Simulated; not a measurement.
# Cs2Lu2Cd2W6, a composed functional: a self-consistent calculation at fixed positions

Program: an electronic-structure code (development build), plane waves with its own PAW datasets. The cell is a known structure type with other elements put in, at an estimated volume. It was generated, and needn't be a real material.

## Input

Lengths are in Å, energies in eV and positions fractional. Keys for the starting density, mixing and convergence are left out.

```yaml
crystal:
  lattice:
    - [4.035064, 0.0, 0.0]
    - [2.017532, -7.645647, 0.0]
    - [0.0, 0.0, -10.597945]
  atoms:
    - { symbol: Cs, position: [0.74838, 0.50324, 0.25] }
    - { symbol: Cs, position: [0.25162, 0.49676, 0.75] }
    - { symbol: Lu, position: [0.0, 0.0, 0.5] }
    - { symbol: Lu, position: [0.0, 0.0, 0.0] }
    - { symbol: Cd, position: [0.45883, 0.08234, 0.25] }
    - { symbol: Cd, position: [0.54117, 0.91766, 0.75] }
    - { symbol: W, position: [0.37814, 0.24372, 0.4571] }
    - { symbol: W, position: [0.62186, 0.75628, 0.9571] }
    - { symbol: W, position: [0.62186, 0.75628, 0.5429] }
    - { symbol: W, position: [0.37814, 0.24372, 0.0429] }
    - { symbol: W, position: [0.0632, 0.8736, 0.25] }
    - { symbol: W, position: [0.9368, 0.1264, 0.75] }
kpoints:
  mp_grid: { grid: [5, 3, 2], shift: [0.0, 0.5, 0.0] }
magnetization:
  spin_polarized: false
scf:
  occupations: { method: fermi_dirac }
  lower_state_search: "off"
hamiltonian:
  pseudopotentials: { kind: paw }
  xc: { exchange: { b88: 0.46, rpw86: 0.54 }, correlation: vwn5 }
basis:
  ecutwfc: 420
```

## Result

- Free energy: -121118.4938 eV per cell, -10093.2078 eV per atom (its zero depends on the PAW datasets)
- Energy extrapolated to zero smearing: -121118.0980 eV per cell
- Valence electrons: 192
- k-points at the start of the run: 16
- Spin: not polarised

Electrons near each atom are the smooth valence density's integral over a sphere (radii in Å: Cs 1.40, Lu 1.40, Cd 1.40, W 1.40). The spheres may overlap, only waves up to 11 Å⁻¹ are summed, and the values aren't ionic charges.

| Atom | Electrons |
|---|---|
| Cs 1 | 6.74 |
| Cs 2 | 6.74 |
| Lu 3 | 23.38 |
| Lu 4 | 23.38 |
| Cd 5 | 19.35 |
| Cd 6 | 19.35 |
| W 7 | 12.25 |
| W 8 | 12.25 |
| W 9 | 12.25 |
| W 10 | 12.25 |
| W 11 | 12.31 |
| W 12 | 12.31 |

Long-wave Fourier components of the smooth valence density, as its integral over the cell times exp(-iG·r), in electrons:

| h k l | d, Å | Re | Im |
|---|---|---|---|
| 0 1 0 | 7.646 | 83.9 | 0.00 |
| 0 1 1 | 6.200 | -13.3 | 0.00 |
| 0 1 -1 | 6.200 | 13.3 | 0.00 |
| 0 0 2 | 5.299 | 12.8 | 0.00 |
| 0 1 2 | 4.355 | 10.2 | 0.00 |
| 0 1 -2 | 4.355 | 10.2 | 0.00 |
| 1 0 0 | 3.901 | -0.51 | 0.00 |
| 1 1 0 | 3.901 | -0.51 | 0.00 |
| 0 2 0 | 3.823 | 26.5 | 0.00 |
| 1 0 1 | 3.661 | -12.8 | 0.00 |
| 1 0 -1 | 3.661 | 12.8 | 0.00 |
| 1 1 1 | 3.661 | 12.8 | 0.00 |
| 1 1 -1 | 3.661 | -12.8 | 0.00 |
| 0 2 1 | 3.596 | -9.30 | 0.00 |

This state isn't known to be the ground state.
